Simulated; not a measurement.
# CoO3Ca2, r2SCAN with spin-orbit coupling: a self-consistent calculation at fixed positions

Program: an electronic-structure code (development build), plane waves with its own PAW datasets. The cell is strained, with displaced atoms. It was generated, and needn't be a real material.

## Input

Lengths are in Å, energies in eV and positions fractional. Keys for the starting density, mixing and convergence are left out.

```yaml
crystal:
  lattice:
    - [2.394267, 2.276819, 0.028934]
    - [2.514885, -2.404733, -0.105283]
    - [1.728815, -0.356703, -10.863212]
  atoms:
    - { symbol: Co, position: [0.699461, 0.68679, 0.49278], spin: 3, spin_axis: [0.15708, -0.03241, -0.98705] }
    - { symbol: O, position: [0.192126, 0.202618, 0.499964] }
    - { symbol: O, position: [0.824284, 0.832386, 0.324457] }
    - { symbol: Ca, position: [0.313794, 0.311246, 0.269161] }
    - { symbol: Ca, position: [0.177302, 0.179998, 0.721402] }
    - { symbol: O, position: [0.741817, 0.71344, 0.660433] }
kpoints:
  mp_grid: { grid: [6, 5, 2], shift: [0.0, 0.0, 0.5] }
magnetization:
  noncollinear: true
  spin_orbit: true
scf:
  occupations: { method: cold, width: 0.128 }
hamiltonian:
  pseudopotentials: { kind: paw_fr }
  xc: r2scan
basis:
  ecutwfc: 500
```

## Result

- Free energy: -10481.5639 eV per cell, -1746.9273 eV per atom (its zero depends on the PAW datasets)
- Energy extrapolated to zero smearing: -10481.5572 eV per cell
- Valence electrons: 55
- k-points at the start of the run: 60
- Spin: spinor wavefunctions
- Total spin moment of the cell: about (0.6, -0.1, -3.5) μB

Electrons near each atom are the smooth valence density's integral over a sphere (radii in Å: Co 1.39, O 0.95, Ca 1.40). The spheres may overlap, only waves up to 11 Å⁻¹ are summed, and the values aren't ionic charges. The spin moments are the program's own, under a smooth weight round each atom that overlaps its neighbours', so an atom can show some of a neighbour's spin and they needn't add up to the total.

| Atom | Electrons | Spin moment (x, y, z), μB |
|---|---|---|
| Co 1 | 16.51 | 0.43, -0.09, -2.73 |
| O 2 | 5.56 | 0.06, -0.01, -0.36 |
| O 3 | 5.70 | 0.05, -0.01, -0.29 |
| Ca 4 | 8.46 | 0.00, 0.00, -0.01 |
| Ca 5 | 8.46 | 0.00, 0.00, -0.01 |
| O 6 | 5.68 | 0.05, -0.01, -0.29 |

Long-wave Fourier components of the smooth valence density, as its integral over the cell times exp(-iG·r), in electrons:

| h k l | d, Å | Re | Im |
|---|---|---|---|
| 0 0 1 | 10.822 | -31.1 | -1.10 |
| 0 0 2 | 5.411 | -0.10 | -0.09 |
| 0 0 3 | 3.607 | -2.39 | 0.13 |
| 0 1 1 | 3.435 | 3.05 | -8.18 |
| 0 1 0 | 3.431 | -1.99 | 5.16 |
| 1 0 0 | 3.291 | -0.06 | 5.94 |
| 1 0 1 | 3.217 | 1.40 | -7.55 |
| 0 1 2 | 3.137 | -5.39 | 13.7 |
| 0 1 -1 | 3.127 | 2.73 | -11.5 |
| 1 0 -1 | 3.084 | 1.12 | -13.1 |
| 1 0 2 | 2.912 | -4.25 | 12.6 |
| 1 0 -2 | 2.721 | -2.66 | 11.9 |
| 0 1 3 | 2.716 | 5.68 | -5.88 |
| 0 1 -2 | 2.705 | -3.59 | 10.8 |

A later search on this cell and these settings reached a state 6.5 meV per atom lower, so the state above isn't the ground state.
